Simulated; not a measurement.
# Pd4Te8, a composed functional: a self-consistent calculation at fixed positions

Program: an electronic-structure code (development build), plane waves with its own PAW datasets. The cell is a known structure type with other elements put in, at an estimated volume. It was generated, and needn't be a real material.

## Input

Lengths are in Å, energies in eV and positions fractional. Keys for the starting density, mixing and convergence are left out.

```yaml
crystal:
  lattice:
    - [6.753313, 0.0, 0.0]
    - [0.0, 6.753313, 0.0]
    - [0.0, 0.0, 6.753313]
  atoms:
    - { symbol: Pd, position: [0.0, 0.0, 0.0] }
    - { symbol: Pd, position: [0.5, 0.0, 0.5] }
    - { symbol: Pd, position: [0.5, 0.5, 0.0] }
    - { symbol: Pd, position: [0.0, 0.5, 0.5] }
    - { symbol: Te, position: [0.375, 0.375, 0.375] }
    - { symbol: Te, position: [0.125, 0.625, 0.875] }
    - { symbol: Te, position: [0.875, 0.125, 0.625] }
    - { symbol: Te, position: [0.625, 0.875, 0.125] }
    - { symbol: Te, position: [0.625, 0.625, 0.625] }
    - { symbol: Te, position: [0.875, 0.375, 0.125] }
    - { symbol: Te, position: [0.125, 0.875, 0.375] }
    - { symbol: Te, position: [0.375, 0.125, 0.875] }
kpoints:
  mp_grid: { grid: [3, 3, 3], shift: [0.5, 0.5, 0.5] }
magnetization:
  spin_polarized: false
scf:
  occupations: { method: fermi_dirac }
  lower_state_search: "off"
hamiltonian:
  pseudopotentials: { kind: paw }
  xc:
    exchange: { pbe: { weight: 1.0, kappa: 0.564, mu: 0.1601 } }
    correlation: pbe
basis:
  ecutwfc: 420
```

## Result

- Free energy: -83075.1374 eV per cell, -6922.9281 eV per atom (its zero depends on the PAW datasets)
- Energy extrapolated to zero smearing: -83075.0607 eV per cell
- Valence electrons: 200
- k-points at the start of the run: 4
- Spin: not polarised

Electrons near each atom are the smooth valence density's integral over a sphere (radii in Å: Pd 1.40, Te 1.40). The spheres may overlap, only waves up to 11 Å⁻¹ are summed, and the values aren't ionic charges.

| Atom | Electrons |
|---|---|
| Pd 1 | 17.24 |
| Pd 2 | 17.24 |
| Pd 3 | 17.24 |
| Pd 4 | 17.24 |
| Te 5 | 13.99 |
| Te 6 | 13.99 |
| Te 7 | 13.99 |
| Te 8 | 13.99 |
| Te 9 | 13.99 |
| Te 10 | 13.99 |
| Te 11 | 13.99 |
| Te 12 | 13.99 |

Long-wave Fourier components of the smooth valence density, as the integral over the cell of the density times exp(-iG·r), in electrons:

| h k l | d, Å | Re | Im |
|---|---|---|---|
| 1 1 1 | 3.899 | 23.1 | 0.00 |
| 1 1 -1 | 3.899 | 23.1 | 0.00 |
| 1 -1 1 | 3.899 | 23.1 | 0.00 |
| 1 -1 -1 | 3.899 | 23.1 | 0.00 |
| 0 0 2 | 3.377 | 50.6 | 0.00 |
| 0 2 0 | 3.377 | 50.6 | 0.00 |
| 2 0 0 | 3.377 | 50.6 | 0.00 |
| 0 2 1 | 3.020 | 53.0 | 0.00 |
| 0 2 -1 | 3.020 | -53.0 | 0.00 |
| 1 0 2 | 3.020 | 53.0 | 0.00 |
| 1 0 -2 | 3.020 | -53.0 | 0.00 |
| 2 1 0 | 3.020 | 53.0 | 0.00 |
| 2 -1 0 | 3.020 | -53.0 | 0.00 |
| 1 1 2 | 2.757 | -34.5 | 0.00 |

This state isn't known to be the ground state.
